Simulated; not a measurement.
# Na4O6Pb4, a composed functional: a self-consistent calculation at fixed positions

Program: an electronic-structure code (development build), plane waves with its own PAW datasets. The cell is a known structure type with other elements put in, at an estimated volume, with no exact symmetry. It was generated, and needn't be a real material.

## Input

Lengths are in Å, energies in eV and positions fractional. Keys for the starting density, mixing and convergence are left out.

```yaml
crystal:
  lattice:
    - [-4.06495927, 4.04748382, 4.0560972]
    - [4.05129113, -4.04921847, 4.0441627]
    - [4.06213956, 4.04639877, -4.05783084]
  atoms:
    - { symbol: Na, position: [0.037078, 0.043445, 0.042972] }
    - { symbol: Na, position: [0.510046, 0.004214, 0.454639] }
    - { symbol: Na, position: [0.454117, 0.497478, 0.990093] }
    - { symbol: Na, position: [0.992926, 0.443366, 0.50047] }
    - { symbol: O, position: [0.247313, 0.542481, 0.286924] }
    - { symbol: O, position: [0.747385, 0.950599, 0.196649] }
    - { symbol: O, position: [0.293017, 0.253856, 0.545598] }
    - { symbol: O, position: [0.206273, 0.746696, 0.961135] }
    - { symbol: O, position: [0.54157, 0.279126, 0.244066] }
    - { symbol: O, position: [0.96759, 0.218366, 0.754728] }
    - { symbol: Pb, position: [0.518745, 0.521066, 0.523393] }
    - { symbol: Pb, position: [0.492869, 0.99361, 0.982535] }
    - { symbol: Pb, position: [0.987864, 0.505182, 0.002331] }
    - { symbol: Pb, position: [0.998742, 0.988043, 0.50715] }
kpoints:
  mp_grid: { grid: [3, 3, 3], shift: [0.0, 0.5, 0.5] }
magnetization:
  spin_polarized: false
scf:
  occupations: { method: fermi_dirac }
  lower_state_search: "off"
hamiltonian:
  pseudopotentials: { kind: paw }
  xc: { exchange: r2scan, correlation: pbesol }
basis:
  ecutwfc: 500
```

## Result

- Free energy: -57126.0244 eV per cell, -4080.4303 eV per atom (its zero depends on the PAW datasets)
- Energy extrapolated to zero smearing: -57126.0244 eV per cell
- Valence electrons: 128
- k-points at the start of the run: 14
- Spin: not polarised

Electrons near each atom are the smooth valence density's integral over a sphere (radii in Å: Na 1.40, O 0.95, Pb 1.40). The spheres may overlap, only waves up to 11 Å⁻¹ are summed, and the values aren't ionic charges.

| Atom | Electrons |
|---|---|
| Na 1 | 8.17 |
| Na 2 | 8.17 |
| Na 3 | 8.18 |
| Na 4 | 8.18 |
| O 5 | 5.71 |
| O 6 | 5.70 |
| O 7 | 5.71 |
| O 8 | 5.75 |
| O 9 | 5.71 |
| O 10 | 5.74 |
| Pb 11 | 12.12 |
| Pb 12 | 12.29 |
| Pb 13 | 12.30 |
| Pb 14 | 12.19 |

Long-wave Fourier components of the smooth valence density, as its integral over the cell times exp(-iG·r), in electrons:

| h k l | d, Å | Re | Im |
|---|---|---|---|
| 1 0 -1 | 5.742 | -0.48 | -10.8 |
| 1 -1 0 | 5.732 | -0.30 | 11.3 |
| 0 0 1 | 5.728 | 1.14 | -8.45 |
| 0 1 -1 | 5.727 | -0.33 | 12.2 |
| 1 0 0 | 5.724 | 0.28 | -9.70 |
| 0 1 0 | 5.723 | 0.03 | -9.94 |
| 1 -1 -1 | 4.057 | -18.7 | -2.43 |
| 1 1 -1 | 4.050 | -19.7 | 0.28 |
| 1 -1 1 | 4.047 | -18.9 | 1.57 |
| 2 -1 -1 | 3.314 | -3.95 | 8.74 |
| 1 0 -2 | 3.313 | -3.46 | -4.57 |
| 1 1 -2 | 3.311 | -3.09 | -6.09 |
| 2 0 -1 | 3.311 | 3.92 | -6.55 |
| 2 -1 0 | 3.308 | -2.78 | 7.35 |

This state isn't known to be the ground state.
